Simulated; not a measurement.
# Ru2Zr2, PBE: a self-consistent calculation at fixed positions

Program: an electronic-structure code (development build), plane waves with its own PAW datasets. The cell matches entry 1527321 of the Crystallography Open Database, at 0.997 times its volume per atom.

## Input

Lengths are in Å, energies in eV and positions fractional. Keys for the starting density, mixing and convergence are left out.

```yaml
crystal:
  lattice:
    - [3.24941196, 3.24941196, 0.0]
    - [3.24941196, -3.24941196, 0.0]
    - [0.0, 0.0, 3.24941196]
  atoms:
    - { symbol: Ru, position: [0.0, 0.0, 0.0] }
    - { symbol: Ru, position: [0.5, 0.5, 0.0] }
    - { symbol: Zr, position: [0.0, 0.5, 0.5] }
    - { symbol: Zr, position: [0.5, 0.0, 0.5] }
kpoints:
  mp_grid: { grid: [4, 4, 6], shift: [0.0, 0.0, 0.0] }
magnetization:
  spin_polarized: false
scf:
  occupations: { method: tetrahedron }
hamiltonian:
  pseudopotentials: { kind: paw }
  xc: pbe
basis:
  ecutwfc: 420
```

## Result

- Free energy: -20127.5741 eV per cell, -5031.8935 eV per atom (its zero depends on the PAW datasets)
- Valence electrons: 56
- k-points at the start of the run: 24
- Spin: not polarised

Electrons near each atom are the smooth valence density's integral over a sphere (radii in Å: Ru 1.40, Zr 1.40). The spheres may overlap, only waves up to 11 Å⁻¹ are summed, and the values aren't ionic charges.

| Atom | Electrons |
|---|---|
| Ru 1 | 15.25 |
| Ru 2 | 15.25 |
| Zr 3 | 10.21 |
| Zr 4 | 10.21 |

Long-wave Fourier components of the smooth valence density, as its integral over the cell times exp(-iG·r), in electrons:

| h k l | d, Å | Re | Im |
|---|---|---|---|
| 0 0 1 | 3.249 | 7.81 | 0.00 |
| 1 1 0 | 3.249 | 7.81 | 0.00 |
| 1 -1 0 | 3.249 | 7.81 | 0.00 |
| 0 2 0 | 2.298 | 22.3 | 0.00 |
| 1 1 1 | 2.298 | 22.3 | 0.00 |
| 1 1 -1 | 2.298 | 22.3 | 0.00 |
| 1 -1 1 | 2.298 | 22.3 | 0.00 |
| 1 -1 -1 | 2.298 | 22.3 | 0.00 |
| 2 0 0 | 2.298 | 22.3 | 0.00 |
| 0 2 1 | 1.876 | 4.64 | 0.00 |
| 0 2 -1 | 1.876 | 4.64 | 0.00 |
| 2 0 1 | 1.876 | 4.64 | 0.00 |
| 2 0 -1 | 1.876 | 4.64 | 0.00 |
| 0 0 2 | 1.625 | 11.2 | 0.00 |

This state isn't known to be the ground state.
